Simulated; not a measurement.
# Sm2Rb4, PBEsol: a self-consistent calculation at fixed positions

Program: an electronic-structure code (development build), plane waves with its own PAW datasets. The cell is a known structure type with other elements put in, at an estimated volume. It was generated, and needn't be a real material.

## Input

Lengths are in Å, energies in eV and positions fractional. Keys for the starting density, mixing and convergence are left out.

```yaml
crystal:
  lattice:
    - [0.0, 4.72969244, 0.0]
    - [7.4944136, -2.36484622, 0.0]
    - [1.22976629, 0.0, -6.33353441]
  atoms:
    - { symbol: Sm, position: [0.23124, 0.46248, 0.6517] }
    - { symbol: Sm, position: [0.76876, 0.53752, 0.3483] }
    - { symbol: Rb, position: [0.41717, 0.83434, 0.3019] }
    - { symbol: Rb, position: [0.58283, 0.16566, 0.6981] }
    - { symbol: Rb, position: [0.15928, 0.31856, 0.17996] }
    - { symbol: Rb, position: [0.84072, 0.68144, 0.82004] }
kpoints:
  mp_grid: { grid: [4, 3, 3], shift: [0.0, 0.0, 0.0] }
magnetization:
  spin_polarized: false
scf:
  occupations: { method: fermi_dirac }
  lower_state_search: "off"
hamiltonian:
  pseudopotentials: { kind: paw }
  xc: pbesol
basis:
  ecutwfc: 420
```

## Result

- Free energy: -29141.8101 eV per cell, -4856.9683 eV per atom (its zero depends on the PAW datasets)
- Energy extrapolated to zero smearing: -29141.0206 eV per cell
- Valence electrons: 68
- k-points at the start of the run: 19
- Spin: not polarised

Electrons near each atom are the smooth valence density's integral over a sphere (radii in Å: Sm 1.40, Rb 1.40). The spheres may overlap, only waves up to 11 Å⁻¹ are summed, and the values aren't ionic charges.

| Atom | Electrons |
|---|---|
| Sm 1 | 14.02 |
| Sm 2 | 14.02 |
| Rb 3 | 7.54 |
| Rb 4 | 7.54 |
| Rb 5 | 7.56 |
| Rb 6 | 7.56 |

Long-wave Fourier components of the smooth valence density, as its integral over the cell times exp(-iG·r), in electrons:

| h k l | d, Å | Re | Im |
|---|---|---|---|
| 0 1 0 | 7.357 | -26.3 | 0.00 |
| 0 0 1 | 6.333 | -14.3 | 0.00 |
| 0 1 1 | 5.328 | 14.7 | 0.00 |
| 1 0 0 | 4.503 | -1.17 | 0.00 |
| 1 -1 0 | 4.503 | -1.17 | 0.00 |
| 0 1 -1 | 4.403 | 4.85 | 0.00 |
| 1 0 1 | 3.775 | 7.82 | 0.00 |
| 1 -1 -1 | 3.775 | 7.82 | 0.00 |
| 0 2 0 | 3.679 | 6.91 | 0.00 |
| 1 0 -1 | 3.573 | -0.20 | 0.00 |
| 1 -1 1 | 3.573 | -0.20 | 0.00 |
| 0 2 1 | 3.482 | -4.27 | 0.00 |
| 1 1 0 | 3.405 | -16.2 | 0.00 |
| 1 -2 0 | 3.405 | -16.2 | 0.00 |

This state isn't known to be the ground state.
